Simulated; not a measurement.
# Ge2, HSE06: a self-consistent calculation at fixed positions

Program: an electronic-structure code (development build), plane waves with its own PAW datasets. The cell is a known structure type with other elements put in, then strained and with its atoms displaced. It was generated, and needn't be a real material.

## Input

Lengths are in Å, energies in eV and positions fractional. Keys for the starting density, mixing and convergence are left out.

```yaml
crystal:
  lattice:
    - [1.825559, 3.494742, -0.002694]
    - [-1.772186, 3.463926, 0.048959]
    - [-0.134784, 0.069701, 9.650486]
  atoms:
    - { symbol: Ge, position: [0.350456, 0.271825, 0.237479] }
    - { symbol: Ge, position: [0.607331, 0.660744, 0.77234] }
kpoints:
  mp_grid: { grid: [4, 4, 1], shift: [0, 0, 0] }
magnetization:
  spin_polarized: false
scf:
  occupations: { method: fermi_dirac }
hamiltonian:
  pseudopotentials: { kind: paw }
  xc: hse06
basis:
  ecutwfc: 420
```

## Result

The hybrid ran on the mesh above. Its free energy and density were then corrected to a 6×6×2 mesh, by adding the change that a PBE run showed between the two meshes.

- Free energy: -8586.6483 eV per cell, -4293.3241 eV per atom (its zero depends on the PAW datasets)
- Valence electrons: 28
- k-points at the start of the run: 10
- Spin: not polarised

Electrons near each atom are the smooth valence density's integral over a sphere (radii in Å: Ge 1.40). The spheres may overlap, only waves up to 11 Å⁻¹ are summed, and the values aren't ionic charges.

| Atom | Electrons |
|---|---|
| Ge 1 | 12.18 |
| Ge 2 | 12.18 |

Long-wave Fourier components of the smooth valence density, as its integral over the cell times exp(-iG·r), in electrons:

| h k l | d, Å | Re | Im |
|---|---|---|---|
| 0 0 1 | 9.647 | 2.92 | -0.09 |
| 0 0 2 | 4.823 | -22.8 | 1.41 |
| 1 1 0 | 3.479 | -8.44 | -3.03 |
| 1 1 1 | 3.287 | 15.9 | 5.15 |
| 1 1 -1 | 3.258 | -17.2 | -6.79 |
| 1 0 0 | 3.216 | -13.4 | -1.79 |
| 0 0 3 | 3.216 | -6.39 | 0.59 |
| 0 1 0 | 3.173 | -6.50 | -1.40 |
| 1 0 -1 | 3.069 | 12.1 | 2.00 |
| 0 1 1 | 3.043 | -18.2 | -3.33 |
| 1 0 1 | 3.034 | -15.0 | -1.53 |
| 0 1 -1 | 2.987 | 16.4 | 4.07 |
| 1 1 2 | 2.841 | 11.1 | 3.22 |
| 1 1 -2 | 2.803 | 3.99 | 1.72 |

This state isn't known to be the ground state.
